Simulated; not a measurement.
# SnHgBi2Se4, PBE: a self-consistent calculation at fixed positions

Program: an electronic-structure code (development build), plane waves with its own PAW datasets. The cell is a known structure type with other elements put in, at an estimated volume. It was generated, and needn't be a real material.

## Input

Lengths are in Å, energies in eV and positions fractional. Keys for the starting density, mixing and convergence are left out.

```yaml
crystal:
  lattice:
    - [-3.944861, 3.944861, 3.398025]
    - [3.944861, -3.944861, 3.398025]
    - [3.944861, 3.944861, -3.398025]
  atoms:
    - { symbol: Sn, position: [0.5, 0.5, 0.0] }
    - { symbol: Hg, position: [0.0, 0.0, 0.0] }
    - { symbol: Bi, position: [0.5, 0.0, 0.5] }
    - { symbol: Bi, position: [0.0, 0.5, 0.5] }
    - { symbol: Se, position: [0.5641, 0.5641, 0.6556] }
    - { symbol: Se, position: [0.4359, 0.0915, 0.0] }
    - { symbol: Se, position: [0.9085, 0.9085, 0.3444] }
    - { symbol: Se, position: [0.0915, 0.4359, 0.0] }
kpoints:
  mp_grid: { grid: [4, 4, 3], shift: [0.5, 0.5, 0.5] }
magnetization:
  spin_polarized: false
scf:
  occupations: { method: fermi_dirac }
  lower_state_search: "off"
hamiltonian:
  pseudopotentials: { kind: paw }
  xc: pbe
total_charge: -2
basis:
  ecutwfc: 420
```

## Result

- Free energy: -66484.8453 eV per cell, -8310.6057 eV per atom (its zero depends on the PAW datasets)
- Energy extrapolated to zero smearing: -66484.7716 eV per cell
- Valence electrons: 130
- k-points at the start of the run: 16
- Spin: not polarised

Electrons near each atom are the smooth valence density's integral over a sphere (radii in Å: Sn 1.40, Hg 1.40, Bi 1.40, Se 1.40). The spheres may overlap, only waves up to 11 Å⁻¹ are summed, and the values aren't ionic charges.

| Atom | Electrons |
|---|---|
| Sn 1 | 12.56 |
| Hg 2 | 18.81 |
| Bi 3 | 12.80 |
| Bi 4 | 12.80 |
| Se 5 | 15.13 |
| Se 6 | 15.13 |
| Se 7 | 15.12 |
| Se 8 | 15.13 |

Long-wave Fourier components of the smooth valence density, as its integral over the cell times exp(-iG·r), in electrons:

| h k l | d, Å | Re | Im |
|---|---|---|---|
| 0 0 1 | 5.579 | 16.9 | 0.00 |
| 1 -1 0 | 5.579 | 16.9 | 0.00 |
| 0 1 0 | 5.149 | 3.34 | 0.00 |
| 0 1 -1 | 5.149 | 3.34 | 0.00 |
| 1 0 0 | 5.149 | 3.34 | 0.00 |
| 1 0 -1 | 5.149 | 3.34 | 0.00 |
| 1 -1 1 | 3.945 | 16.8 | 0.00 |
| 1 -1 -1 | 3.945 | 16.8 | 0.00 |
| 1 1 -1 | 3.398 | -5.86 | 0.00 |
| 0 1 1 | 3.131 | 5.51 | -32.7 |
| 0 1 -2 | 3.131 | 5.51 | -32.7 |
| 1 0 1 | 3.131 | 5.51 | -32.7 |
| 1 0 -2 | 3.131 | 5.51 | -32.7 |
| 1 -2 0 | 3.131 | 5.51 | -32.7 |

This state isn't known to be the ground state.
